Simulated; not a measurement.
# Br4Au3, a composed functional: a self-consistent calculation at fixed positions

Program: an electronic-structure code (development build), plane waves with its own PAW datasets. The cell is a crystal's, with a point defect. It was generated, and needn't be a real material.

## Input

Lengths are in Å, energies in eV and positions fractional. Keys for the starting density, mixing and convergence are left out.

```yaml
crystal:
  lattice:
    - [-3.048645, 6.060416, 3.093318]
    - [2.765168, -3.043174, 5.929092]
    - [2.845795, 2.967787, -0.078007]
  atoms:
    - { symbol: Br, position: [0.993235, 0.95288, 0.104236] }
    - { symbol: Br, position: [0.012806, 0.519538, 0.466245] }
    - { symbol: Br, position: [0.494678, 0.762112, 0.698274] }
    - { symbol: Br, position: [0.504266, 0.300864, 0.263393] }
    - { symbol: Au, position: [0.11871, 0.128323, 0.516585] }
    - { symbol: Au, position: [0.114989, 0.661957, 0.880568] }
    - { symbol: Au, position: [0.595574, 0.44853, 0.711731] }
kpoints:
  mp_grid: { grid: [3, 3, 5], shift: [0.0, 0.5, 0.0] }
magnetization:
  spin_polarized: false
scf:
  occupations: { method: fermi_dirac }
  lower_state_search: "off"
hamiltonian:
  pseudopotentials: { kind: paw }
  xc:
    exchange: { pbe: { weight: 1.0, kappa: 0.489, mu: 0.11 } }
    correlation: pbe
total_charge: -1
basis:
  ecutwfc: 420
```

## Result

- Free energy: -49761.6432 eV per cell, -7108.8062 eV per atom (its zero depends on the PAW datasets)
- Energy extrapolated to zero smearing: -49761.6376 eV per cell
- Valence electrons: 86
- k-points at the start of the run: 23
- Spin: not polarised

Electrons near each atom are the smooth valence density's integral over a sphere (radii in Å: Br 1.40, Au 1.40). The spheres may overlap, only waves up to 11 Å⁻¹ are summed, and the values aren't ionic charges.

| Atom | Electrons |
|---|---|
| Br 1 | 6.31 |
| Br 2 | 6.46 |
| Br 3 | 6.15 |
| Br 4 | 6.38 |
| Au 5 | 17.84 |
| Au 6 | 18.19 |
| Au 7 | 18.09 |

Long-wave Fourier components of the smooth valence density, as its integral over the cell times exp(-iG·r), in electrons:

| h k l | d, Å | Re | Im |
|---|---|---|---|
| 0 1 0 | 7.124 | -15.1 | -0.42 |
| 1 0 0 | 7.043 | 11.2 | -13.6 |
| 1 -1 0 | 5.430 | 11.2 | -17.9 |
| 1 1 0 | 4.672 | 18.9 | -2.24 |
| 1 0 1 | 3.956 | 0.96 | -4.91 |
| 0 0 1 | 3.928 | -9.59 | 21.3 |
| 1 -1 1 | 3.602 | -12.8 | -4.99 |
| 0 2 0 | 3.562 | 4.12 | -13.3 |
| 2 0 0 | 3.521 | 22.0 | -38.9 |
| 0 1 -1 | 3.452 | 3.56 | 33.8 |
| 0 1 1 | 3.428 | -13.4 | 2.29 |
| 1 -2 0 | 3.389 | 20.0 | 35.9 |
| 2 -1 0 | 3.362 | -2.78 | 9.18 |
| 1 1 1 | 3.330 | 7.23 | 34.7 |

This state isn't known to be the ground state.
